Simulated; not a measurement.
# O6Li4B2, a composed functional: a self-consistent calculation at fixed positions

Program: an electronic-structure code (development build), plane waves with its own PAW datasets. The cell is a known structure type with other elements put in, at an estimated volume. It was generated, and needn't be a real material.

## Input

Lengths are in Å, energies in eV and positions fractional. Keys for the starting density, mixing and convergence are left out.

```yaml
crystal:
  lattice:
    - [0.0, 5.108627, 0.0]
    - [4.43158, -2.554313, 0.0]
    - [0.0, 0.0, -4.426845]
  atoms:
    - { symbol: O, position: [0.462, 0.282, 0.55] }
    - { symbol: O, position: [0.538, 0.718, 0.05] }
    - { symbol: O, position: [0.18, 0.718, 0.55] }
    - { symbol: O, position: [0.82, 0.282, 0.05] }
    - { symbol: O, position: [0.1, 0.0, 0.14] }
    - { symbol: O, position: [0.9, 0.0, 0.64] }
    - { symbol: Li, position: [0.48, 0.32, 0.0] }
    - { symbol: Li, position: [0.52, 0.68, 0.5] }
    - { symbol: Li, position: [0.16, 0.68, 0.0] }
    - { symbol: Li, position: [0.84, 0.32, 0.5] }
    - { symbol: B, position: [0.164, 0.0, 0.463] }
    - { symbol: B, position: [0.836, 0.0, 0.963] }
kpoints:
  mp_grid: { grid: [4, 4, 4], shift: [0.0, 0.0, 0.5] }
magnetization:
  spin_polarized: false
scf:
  occupations: { method: fermi_dirac }
  lower_state_search: "off"
hamiltonian:
  pseudopotentials: { kind: paw }
  xc: { exchange: { b88: 0.89, pbe: 0.11 }, correlation: pbe }
basis:
  ecutwfc: 420
```

## Result

- Free energy: -4551.7915 eV per cell, -379.3160 eV per atom (its zero depends on the PAW datasets)
- Energy extrapolated to zero smearing: -4551.6631 eV per cell
- Valence electrons: 54
- k-points at the start of the run: 14
- Spin: not polarised

Electrons near each atom are the smooth valence density's integral over a sphere (radii in Å: O 0.95, Li 1.40, B 1.15). The spheres may overlap, only waves up to 11 Å⁻¹ are summed, and the values aren't ionic charges.

| Atom | Electrons |
|---|---|
| O 1 | 5.69 |
| O 2 | 5.69 |
| O 3 | 5.69 |
| O 4 | 5.69 |
| O 5 | 5.91 |
| O 6 | 5.91 |
| Li 7 | 3.96 |
| Li 8 | 3.96 |
| Li 9 | 3.96 |
| Li 10 | 3.96 |
| B 11 | 4.46 |
| B 12 | 4.46 |

Long-wave Fourier components of the smooth valence density, as its integral over the cell times exp(-iG·r), in electrons:

| h k l | d, Å | Re | Im |
|---|---|---|---|
| 0 1 0 | 4.432 | 6.15 | 0.00 |
| 1 0 0 | 4.426 | 2.55 | 0.00 |
| 1 -1 0 | 4.426 | 2.55 | 0.00 |
| 1 0 1 | 3.130 | -1.41 | 4.82 |
| 1 0 -1 | 3.130 | 1.41 | 4.82 |
| 1 -1 1 | 3.130 | -1.41 | 4.82 |
| 1 -1 -1 | 3.130 | 1.41 | 4.82 |
| 1 1 0 | 2.558 | 16.4 | 0.00 |
| 1 -2 0 | 2.558 | 16.4 | 0.00 |
| 2 -1 0 | 2.554 | -12.8 | 0.00 |
| 0 2 0 | 2.216 | -8.61 | 0.00 |
| 1 1 1 | 2.215 | -6.80 | -6.30 |
| 1 1 -1 | 2.215 | 6.80 | -6.30 |
| 1 -2 1 | 2.215 | -6.80 | -6.30 |

This state isn't known to be the ground state.
